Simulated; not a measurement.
# RbBeH3, PBE0: a self-consistent calculation at fixed positions

Program: an electronic-structure code (development build), plane waves with its own PAW datasets. The cell is a known structure type with other elements put in, at an estimated volume. It was generated, and needn't be a real material.

## Input

Lengths are in Å, energies in eV and positions fractional. Keys for the starting density, mixing and convergence are left out.

```yaml
crystal:
  lattice:
    - [3.668733, 0.0, 0.0]
    - [0.0, 3.668733, 0.0]
    - [0.0, 0.0, 3.668733]
  atoms:
    - { symbol: Rb, position: [0.5, 0.5, 0.5] }
    - { symbol: Be, position: [0.0, 0.0, 0.0] }
    - { symbol: H, position: [0.0, 0.0, 0.5] }
    - { symbol: H, position: [0.5, 0.0, 0.0] }
    - { symbol: H, position: [0.0, 0.5, 0.0] }
kpoints:
  mp_grid: { grid: [3, 3, 3], shift: [0, 0, 0] }
magnetization:
  spin_polarized: false
scf:
  occupations: { method: fermi_dirac }
hamiltonian:
  pseudopotentials: { kind: paw }
  xc: pbe0
basis:
  ecutwfc: 420
```

## Result

The hybrid ran on the mesh above. Its free energy and density were then corrected to a 5×5×5 mesh, by adding the change that a PBE run showed between the two meshes.

- Free energy: -3409.6654 eV per cell, -681.9331 eV per atom (its zero depends on the PAW datasets)
- Valence electrons: 14
- k-points at the start of the run: 4
- Spin: not polarised

Electrons near each atom are the smooth valence density's integral over a sphere (radii in Å: Rb 1.40, Be 1.31, H 0.66). The spheres may overlap, only waves up to 11 Å⁻¹ are summed, and the values aren't ionic charges.

| Atom | Electrons |
|---|---|
| Rb 1 | 7.61 |
| Be 2 | 1.59 |
| H 3 | 0.66 |
| H 4 | 0.66 |
| H 5 | 0.66 |

Long-wave Fourier components of the smooth valence density, as its integral over the cell times exp(-iG·r), in electrons:

| h k l | d, Å | Re | Im |
|---|---|---|---|
| 0 0 1 | 3.669 | -3.65 | 0.00 |
| 0 1 0 | 3.669 | -3.65 | 0.00 |
| 1 0 0 | 3.669 | -3.65 | 0.00 |
| 0 1 1 | 2.594 | 2.93 | 0.00 |
| 0 1 -1 | 2.594 | 2.93 | 0.00 |
| 1 0 1 | 2.594 | 2.93 | 0.00 |
| 1 0 -1 | 2.594 | 2.93 | 0.00 |
| 1 1 0 | 2.594 | 2.93 | 0.00 |
| 1 -1 0 | 2.594 | 2.93 | 0.00 |
| 1 1 1 | 2.118 | -3.71 | 0.00 |
| 1 1 -1 | 2.118 | -3.71 | 0.00 |
| 1 -1 1 | 2.118 | -3.71 | 0.00 |
| 1 -1 -1 | 2.118 | -3.71 | 0.00 |
| 0 0 2 | 1.834 | 2.56 | 0.00 |

This state isn't known to be the ground state.
